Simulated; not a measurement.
# Rh2Ge, PBEsol with spin-orbit coupling: a self-consistent calculation at fixed positions

Program: an electronic-structure code (development build), plane waves with its own PAW datasets. The cell is a crystal's, with a point defect. It was generated, and needn't be a real material.

## Input

Lengths are in Å, energies in eV and positions fractional. Keys for the starting density, mixing and convergence are left out.

```yaml
crystal:
  lattice:
    - [3.948718, -0.038651, 0.017149]
    - [-0.038651, 3.835482, -0.121748]
    - [0.017149, -0.121748, 3.816797]
  atoms:
    - { symbol: Rh, position: [0.005763, 0.488732, 0.563277] }
    - { symbol: Rh, position: [0.503793, 0.5083, 0.079038] }
    - { symbol: Ge, position: [0.917233, 0.019464, 0.038885] }
kpoints:
  mp_grid: { grid: [5, 5, 5], shift: [0.5, 0.0, 0.5] }
magnetization:
  noncollinear: true
  spin_orbit: true
scf:
  occupations: { method: cold, width: 0.0429 }
hamiltonian:
  pseudopotentials: { kind: paw_fr }
  xc: pbesol
basis:
  ecutwfc: 420
```

## Result

- Free energy: -16933.5661 eV per cell, -5644.5220 eV per atom (its zero depends on the PAW datasets)
- Energy extrapolated to zero smearing: -16933.5661 eV per cell
- Valence electrons: 48
- k-points at the start of the run: 63
- Spin: spinor wavefunctions, with every site's spin moment under 0.01 μB

Electrons near each atom are the smooth valence density's integral over a sphere (radii in Å: Rh 1.40, Ge 1.40). The spheres may overlap, only waves up to 11 Å⁻¹ are summed, and the values aren't ionic charges.

| Atom | Electrons |
|---|---|
| Rh 1 | 16.10 |
| Rh 2 | 16.14 |
| Ge 3 | 12.92 |

Long-wave Fourier components of the smooth valence density, as its integral over the cell times exp(-iG·r), in electrons:

| h k l | d, Å | Re | Im |
|---|---|---|---|
| 1 0 0 | 3.948 | 9.45 | 5.35 |
| 0 1 0 | 3.829 | -14.4 | -1.59 |
| 0 0 1 | 3.811 | 9.89 | -3.69 |
| 0 1 -1 | 2.791 | 8.98 | 1.33 |
| 1 -1 0 | 2.776 | 7.35 | 6.81 |
| 1 0 1 | 2.753 | -8.70 | 11.6 |
| 1 0 -1 | 2.731 | -11.3 | -1.59 |
| 1 1 0 | 2.722 | 8.28 | 2.37 |
| 0 1 1 | 2.619 | 9.07 | -1.26 |
| 1 -1 1 | 2.301 | 21.8 | -4.44 |
| 1 1 -1 | 2.258 | 20.8 | 11.3 |
| 1 -1 -1 | 2.191 | 18.8 | 12.0 |
| 1 1 1 | 2.175 | 21.0 | -5.54 |
| 2 0 0 | 1.974 | 16.7 | 5.43 |

This state isn't known to be the ground state.
